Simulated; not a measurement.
# NSb2F12, PBE: a self-consistent calculation at fixed positions

Program: an electronic-structure code (development build), plane waves with its own PAW datasets. The cell is a known structure type with other elements put in, then strained and with its atoms displaced. It was generated, and needn't be a real material.

## Input

Lengths are in Å, energies in eV and positions fractional. Keys for the starting density, mixing and convergence are left out.

```yaml
crystal:
  lattice:
    - [5.023704, -0.024446, -0.012807]
    - [2.174486, 4.793994, 0.006211]
    - [0.112843, 2.249189, 8.203218]
  atoms:
    - { symbol: "N", position: [0.500961, 0.511992, 0.49959] }
    - { symbol: Sb, position: [0.734391, 0.026611, 0.224878] }
    - { symbol: Sb, position: [0.295113, 0.993816, 0.765698] }
    - { symbol: F, position: [0.337455, 0.224551, 0.216974] }
    - { symbol: F, position: [0.62134, 0.768499, 0.772962] }
    - { symbol: F, position: [0.776545, 0.216208, 0.383913] }
    - { symbol: F, position: [0.179163, 0.798404, 0.631548] }
    - { symbol: F, position: [0.677539, 0.762855, 0.146355] }
    - { symbol: F, position: [0.321358, 0.205975, 0.848436] }
    - { symbol: F, position: [0.816353, 0.22204, 0.060981] }
    - { symbol: F, position: [0.182554, 0.762368, 0.949191] }
    - { symbol: F, position: [0.696965, 0.758068, 0.436343] }
    - { symbol: F, position: [0.305722, 0.224781, 0.555342] }
    - { symbol: F, position: [0.095999, 0.791953, 0.287612] }
    - { symbol: F, position: [0.898689, 0.169703, 0.724579] }
kpoints:
  mp_grid: { grid: [4, 4, 3], shift: [0.0, 0.0, 0.0] }
magnetization:
  spin_polarized: false
scf:
  occupations: { method: fermi_dirac }
  lower_state_search: "off"
hamiltonian:
  pseudopotentials: { kind: paw }
  xc: pbe
basis:
  ecutwfc: 420
```

## Result

- Free energy: -23033.4648 eV per cell, -1535.5643 eV per atom (its zero depends on the PAW datasets)
- Energy extrapolated to zero smearing: -23033.3934 eV per cell
- Valence electrons: 119
- k-points at the start of the run: 26
- Spin: not polarised

Electrons near each atom are the smooth valence density's integral over a sphere (radii in Å: N 1.02, Sb 1.40, F 0.96). The spheres may overlap, only waves up to 11 Å⁻¹ are summed, and the values aren't ionic charges.

| Atom | Electrons |
|---|---|
| N 1 | 3.86 |
| Sb 2 | 15.59 |
| Sb 3 | 17.23 |
| F 4 | 6.76 |
| F 5 | 7.03 |
| F 6 | 6.66 |
| F 7 | 6.65 |
| F 8 | 6.80 |
| F 9 | 7.16 |
| F 10 | 6.89 |
| F 11 | 6.69 |
| F 12 | 6.60 |
| F 13 | 6.70 |
| F 14 | 6.84 |
| F 15 | 6.77 |

Long-wave Fourier components of the smooth valence density, as its integral over the cell times exp(-iG·r), in electrons:

| h k l | d, Å | Re | Im |
|---|---|---|---|
| 0 0 1 | 8.198 | -2.82 | 0.11 |
| 0 1 0 | 4.630 | 33.1 | -0.22 |
| 0 1 1 | 4.590 | 3.88 | 2.59 |
| 1 0 0 | 4.561 | -6.33 | -0.02 |
| 1 1 0 | 4.264 | 1.95 | -0.16 |
| 1 0 -1 | 4.173 | -26.6 | 1.75 |
| 0 0 2 | 4.099 | -24.7 | -1.39 |
| 1 1 1 | 4.037 | 26.5 | -1.58 |
| 1 0 1 | 3.821 | 30.7 | -2.16 |
| 0 1 -1 | 3.638 | 5.93 | -2.90 |
| 0 1 2 | 3.580 | -28.2 | -1.44 |
| 1 1 -1 | 3.571 | -26.9 | 1.20 |
| 1 0 -2 | 3.219 | -2.11 | 2.03 |
| 1 1 2 | 3.203 | 9.92 | 0.33 |

This state isn't known to be the ground state.
